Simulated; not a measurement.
# S8Mo6Yb, RPBE: a self-consistent calculation at fixed positions

Program: an electronic-structure code (development build), plane waves with its own PAW datasets. The cell is strained, with displaced atoms. It was generated, and needn't be a real material.

## Input

Lengths are in Å, energies in eV and positions fractional. Keys for the starting density, mixing and convergence are left out.

```yaml
crystal:
  lattice:
    - [6.310995, 0.115494, -0.110613]
    - [0.184433, 6.302588, 0.024247]
    - [-0.040406, 0.094815, 6.452977]
  atoms:
    - { symbol: S, position: [0.242171, 0.237925, 0.240844] }
    - { symbol: S, position: [0.761158, 0.755511, 0.76348] }
    - { symbol: S, position: [0.37601, 0.126168, 0.749226] }
    - { symbol: S, position: [0.742333, 0.365378, 0.121825] }
    - { symbol: S, position: [0.125564, 0.757242, 0.378089] }
    - { symbol: S, position: [0.625478, 0.875012, 0.254777] }
    - { symbol: S, position: [0.247086, 0.62658, 0.863484] }
    - { symbol: S, position: [0.866085, 0.256467, 0.628617] }
    - { symbol: Mo, position: [0.225375, 0.424928, 0.561122] }
    - { symbol: Mo, position: [0.562222, 0.228589, 0.412226] }
    - { symbol: Mo, position: [0.417003, 0.562709, 0.226152] }
    - { symbol: Mo, position: [0.781658, 0.58633, 0.4363] }
    - { symbol: Mo, position: [0.444276, 0.776529, 0.58862] }
    - { symbol: Mo, position: [0.590659, 0.43672, 0.773819] }
    - { symbol: Yb, position: [0.994886, 0.000246, 0.997298] }
kpoints:
  mp_grid: { grid: [3, 3, 3], shift: [0.0, 0.5, 0.0] }
magnetization:
  spin_polarized: false
scf:
  occupations: { method: cold, width: 0.0652 }
  lower_state_search: "off"
hamiltonian:
  pseudopotentials: { kind: paw }
  xc: rpbe
basis:
  ecutwfc: 420
```

## Result

- Free energy: -50840.8086 eV per cell, -3389.3872 eV per atom (its zero depends on the PAW datasets)
- Energy extrapolated to zero smearing: -50840.8145 eV per cell
- Valence electrons: 156
- k-points at the start of the run: 14
- Spin: not polarised

Electrons near each atom are the smooth valence density's integral over a sphere (radii in Å: S 1.32, Mo 1.40, Yb 1.40). The spheres may overlap, only waves up to 11 Å⁻¹ are summed, and the values aren't ionic charges.

| Atom | Electrons |
|---|---|
| S 1 | 5.71 |
| S 2 | 5.77 |
| S 3 | 5.60 |
| S 4 | 5.65 |
| S 5 | 5.65 |
| S 6 | 5.66 |
| S 7 | 5.64 |
| S 8 | 5.75 |
| Mo 9 | 13.20 |
| Mo 10 | 13.27 |
| Mo 11 | 13.15 |
| Mo 12 | 13.18 |
| Mo 13 | 13.24 |
| Mo 14 | 13.29 |
| Yb 15 | 22.01 |

Long-wave Fourier components of the smooth valence density, as the integral over the cell of the density times exp(-iG·r), in electrons:

| h k l | d, Å | Re | Im |
|---|---|---|---|
| 0 0 1 | 6.451 | -17.5 | 0.70 |
| 1 0 0 | 6.304 | -17.1 | 1.75 |
| 0 1 0 | 6.297 | -17.4 | 0.42 |
| 1 1 0 | 4.566 | 27.6 | 0.98 |
| 1 0 -1 | 4.565 | 26.2 | 0.30 |
| 0 1 1 | 4.551 | 27.3 | -1.14 |
| 0 1 -1 | 4.463 | 27.2 | -0.72 |
| 1 0 1 | 4.455 | 26.6 | 1.27 |
| 1 -1 0 | 4.352 | 24.7 | -0.24 |
| 1 1 -1 | 3.733 | 21.9 | -0.33 |
| 1 1 1 | 3.721 | 33.6 | 0.29 |
| 1 -1 -1 | 3.660 | 22.6 | 1.15 |
| 1 -1 1 | 3.558 | 21.8 | -0.24 |
| 0 0 2 | 3.225 | 8.33 | 1.01 |

This state isn't known to be the ground state.
